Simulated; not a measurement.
# IrCd2Na3O6, revPBE: a self-consistent calculation at fixed positions

Program: an electronic-structure code (development build), plane waves with its own PAW datasets. The cell is a slab in vacuum. It was generated, and needn't be a real material.

## Input

Lengths are in Å, energies in eV and positions fractional. Keys for the starting density, mixing and convergence are left out.

```yaml
crystal:
  lattice:
    - [5.663079, 0.0, 0.0]
    - [-3.100349, 4.870275, 0.0]
    - [0.0, 0.0, 20.92890255]
  atoms:
    - { symbol: Ir, position: [0.178937, 0.12147, 0.53165049] }
    - { symbol: Cd, position: [0.840757, 0.450561, 0.52735651] }
    - { symbol: Cd, position: [0.559625, 0.823073, 0.54110089] }
    - { symbol: Na, position: [0.531007, 0.545452, 0.41459703] }
    - { symbol: Na, position: [0.837472, 0.181464, 0.40613692] }
    - { symbol: Na, position: [0.191232, 0.843294, 0.41152062] }
    - { symbol: O, position: [0.884138, 0.12072, 0.58647444] }
    - { symbol: O, position: [0.182447, 0.424161, 0.48420909] }
    - { symbol: O, position: [0.517773, 0.175571, 0.48209998] }
    - { symbol: O, position: [0.199942, 0.83602, 0.59386308] }
    - { symbol: O, position: [0.923331, 0.87779, 0.47519431] }
    - { symbol: O, position: [0.468539, 0.374951, 0.58781106] }
kpoints:
  mp_grid: { grid: [4, 4, 1], shift: [0.5, 0.5, 0.0] }
magnetization:
  spin_polarized: false
scf:
  occupations: { method: cold, width: 0.0104 }
  lower_state_search: "off"
hamiltonian:
  pseudopotentials: { kind: paw }
  xc: revpbe
efield:
  axis: 3
  dipole_correction: true
basis:
  ecutwfc: 420
```

## Result

- Free energy: -36334.0018 eV per cell, -3027.8335 eV per atom (its zero depends on the PAW datasets)
- Energy extrapolated to zero smearing: -36334.0019 eV per cell
- Valence electrons: 120
- k-points at the start of the run: 8
- Spin: not polarised

Electrons near each atom are the smooth valence density's integral over a sphere (radii in Å: Ir 1.40, Cd 1.40, Na 1.40, O 0.95). The spheres may overlap, only waves up to 11 Å⁻¹ are summed, and the values aren't ionic charges.

| Atom | Electrons |
|---|---|
| Ir 1 | 16.66 |
| Cd 2 | 19.05 |
| Cd 3 | 18.89 |
| Na 4 | 8.39 |
| Na 5 | 8.35 |
| Na 6 | 8.45 |
| O 7 | 5.60 |
| O 8 | 5.67 |
| O 9 | 5.75 |
| O 10 | 5.42 |
| O 11 | 5.80 |
| O 12 | 5.55 |

Long-wave Fourier components of the smooth valence density, as its integral over the cell times exp(-iG·r), in electrons:

| h k l | d, Å | Re | Im |
|---|---|---|---|
| 0 0 1 | 20.929 | -111 | 5.06 |
| 0 0 2 | 10.464 | 85.5 | -10.6 |
| 0 0 3 | 6.976 | -52.8 | 16.5 |
| 0 0 4 | 5.232 | 21.6 | -21.8 |
| 1 -1 0 | 5.012 | 0.97 | -0.22 |
| 1 -1 1 | 4.874 | -1.11 | 1.17 |
| 1 -1 -1 | 4.874 | -1.02 | -0.45 |
| 0 1 0 | 4.870 | 5.60 | -4.24 |
| 1 0 0 | 4.777 | 0.53 | 4.63 |
| 0 1 1 | 4.744 | -4.10 | 6.18 |
| 0 1 -1 | 4.744 | -5.26 | 2.21 |
| 1 0 1 | 4.657 | -0.10 | -5.92 |
| 1 0 -1 | 4.657 | -1.13 | -3.52 |
| 1 -1 2 | 4.520 | 1.85 | -1.81 |

This state isn't known to be the ground state.
